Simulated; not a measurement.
# LiSn2Ni2O8, a composed functional: a self-consistent calculation at fixed positions

Program: an electronic-structure code (development build), plane waves with its own PAW datasets. The cell is a known structure type with other elements put in, then strained and with its atoms displaced. It was generated, and needn't be a real material.

## Input

Lengths are in Å, energies in eV and positions fractional. Keys for the starting density, mixing and convergence are left out.

```yaml
crystal:
  lattice:
    - [2.480686, 4.31514, -0.00058]
    - [-2.559912, 4.360882, 0.006583]
    - [0.015825, -2.886886, 7.504344]
  atoms:
    - { symbol: Li, position: [0.002204, 0.002327, 0.997942] }
    - { symbol: Sn, position: [0.427236, 0.43361, 0.278226] }
    - { symbol: Sn, position: [0.580925, 0.581926, 0.727414] }
    - { symbol: Ni, position: [0.167114, 0.178046, 0.515955] }
    - { symbol: Ni, position: [0.835969, 0.826231, 0.48735] }
    - { symbol: O, position: [0.359909, 0.349555, 0.048237] }
    - { symbol: O, position: [0.668972, 0.646783, 0.956418] }
    - { symbol: O, position: [0.876435, 0.568035, 0.661019] }
    - { symbol: O, position: [0.223604, 0.86971, 0.663348] }
    - { symbol: O, position: [0.571373, 0.213778, 0.660395] }
    - { symbol: O, position: [0.119987, 0.44581, 0.332831] }
    - { symbol: O, position: [0.771989, 0.11903, 0.338687] }
    - { symbol: O, position: [0.435355, 0.786522, 0.340774] }
kpoints:
  mp_grid: { grid: [4, 4, 3], shift: [0.0, 0.5, 0.5] }
magnetization:
  spin_polarized: false
scf:
  occupations: { method: fermi_dirac, width: 0.0218 }
  lower_state_search: "off"
hamiltonian:
  pseudopotentials: { kind: paw }
  xc:
    exchange: { pbe: { weight: 1.0, kappa: 0.675, mu: 0.1989 } }
    correlation: { pbe: { weight: 1.0, beta: 0.0613 } }
basis:
  ecutwfc: 420
```

## Result

- Free energy: -28384.5577 eV per cell, -2183.4275 eV per atom (its zero depends on the PAW datasets)
- Energy extrapolated to zero smearing: -28384.5452 eV per cell
- Valence electrons: 115
- k-points at the start of the run: 24
- Spin: not polarised

Electrons near each atom are the smooth valence density's integral over a sphere (radii in Å: Li 1.40, Sn 1.40, Ni 1.38, O 0.95). The spheres may overlap, only waves up to 11 Å⁻¹ are summed, and the values aren't ionic charges.

| Atom | Electrons |
|---|---|
| Li 1 | 2.11 |
| Sn 2 | 15.19 |
| Sn 3 | 15.10 |
| Ni 4 | 17.53 |
| Ni 5 | 17.68 |
| O 6 | 5.67 |
| O 7 | 5.68 |
| O 8 | 5.86 |
| O 9 | 5.83 |
| O 10 | 5.73 |
| O 11 | 5.83 |
| O 12 | 5.79 |
| O 13 | 5.80 |

Long-wave Fourier components of the smooth valence density, as its integral over the cell times exp(-iG·r), in electrons:

| h k l | d, Å | Re | Im |
|---|---|---|---|
| 0 0 1 | 7.506 | -42.0 | 0.23 |
| 0 1 0 | 4.314 | -8.69 | 1.28 |
| 1 1 -1 | 4.258 | -8.55 | 0.39 |
| 1 0 0 | 4.245 | -6.82 | 1.12 |
| 0 1 -1 | 4.088 | -5.05 | -0.90 |
| 1 1 0 | 4.049 | -5.59 | 0.40 |
| 1 0 -1 | 4.039 | -5.47 | -0.25 |
| 0 0 2 | 3.753 | 7.90 | -0.26 |
| 0 1 1 | 3.469 | -22.9 | 0.29 |
| 1 1 -2 | 3.434 | -22.4 | 0.22 |
| 1 0 1 | 3.426 | -24.0 | 1.06 |
| 0 1 -2 | 3.140 | 28.9 | -0.61 |
| 1 1 1 | 3.126 | 29.4 | -1.45 |
| 1 0 -2 | 3.122 | 29.6 | 0.69 |

This state isn't known to be the ground state.
